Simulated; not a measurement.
# Rh3Te3, PBE with spin-orbit coupling: a self-consistent calculation at fixed positions

Program: an electronic-structure code (development build), plane waves with its own PAW datasets. The cell is a known structure type with other elements put in, at an estimated volume. It was generated, and needn't be a real material.

## Input

Lengths are in Å, energies in eV and positions fractional. Keys for the starting density, mixing and convergence are left out.

```yaml
crystal:
  lattice:
    - [6.4850701, 0.0, 0.0]
    - [-2.90374794, 5.79865282, 0.0]
    - [-2.90374794, -4.70157198, 3.39406056]
  atoms:
    - { symbol: Rh, position: [0.0, 0.33, 0.0], spin: 1, spin_axis: [-0.44776, -0.72498, 0.52337] }
    - { symbol: Rh, position: [0.0, 0.0, 0.33], spin: 1, spin_axis: [-0.44776, -0.72498, 0.52337] }
    - { symbol: Rh, position: [0.33, 0.0, 0.0], spin: 1, spin_axis: [-0.44776, -0.72498, 0.52337] }
    - { symbol: Te, position: [0.7, 0.7, 0.43] }
    - { symbol: Te, position: [0.43, 0.7, 0.7] }
    - { symbol: Te, position: [0.7, 0.43, 0.7] }
kpoints:
  mp_grid: { grid: [5, 5, 5], shift: [0.0, 0.0, 0.0] }
magnetization:
  noncollinear: true
  spin_orbit: true
scf:
  occupations: { method: fermi_dirac }
hamiltonian:
  pseudopotentials: { kind: paw_fr }
  xc: pbe
basis:
  ecutwfc: 420
```

## Result

- Free energy: -40160.5250 eV per cell, -6693.4208 eV per atom (its zero depends on the PAW datasets)
- Energy extrapolated to zero smearing: -40160.4363 eV per cell
- Valence electrons: 99
- k-points at the start of the run: 125
- Spin: spinor wavefunctions, with every site's spin moment under 0.01 μB

Electrons near each atom are the smooth valence density's integral over a sphere (radii in Å: Rh 1.40, Te 1.40). The spheres may overlap, only waves up to 11 Å⁻¹ are summed, and the values aren't ionic charges.

| Atom | Electrons |
|---|---|
| Rh 1 | 16.35 |
| Rh 2 | 16.35 |
| Rh 3 | 16.35 |
| Te 4 | 14.28 |
| Te 5 | 14.28 |
| Te 6 | 14.28 |

Long-wave Fourier components of the smooth valence density, as its integral over the cell times exp(-iG·r), in electrons:

| h k l | d, Å | Re | Im |
|---|---|---|---|
| 0 1 -1 | 5.518 | 10.4 | 0.00 |
| 1 0 -1 | 5.518 | 10.4 | 0.00 |
| 1 -1 0 | 5.518 | 10.4 | 0.00 |
| 0 0 1 | 3.394 | 2.27 | 4.86 |
| 1 0 0 | 3.394 | 2.27 | 4.86 |
| 0 1 0 | 3.394 | 2.27 | 4.86 |
| 1 1 -2 | 3.186 | -28.8 | -7.32 |
| 1 -2 1 | 3.186 | -28.8 | -7.32 |
| 2 -1 -1 | 3.186 | -28.8 | 7.32 |
| 1 -1 1 | 2.891 | -22.4 | -15.2 |
| 1 -1 -1 | 2.891 | -22.4 | 15.2 |
| 1 1 -1 | 2.891 | -22.4 | -15.2 |
| 0 2 -2 | 2.759 | -8.90 | 0.00 |
| 2 0 -2 | 2.759 | -8.90 | 0.00 |

This state isn't known to be the ground state.
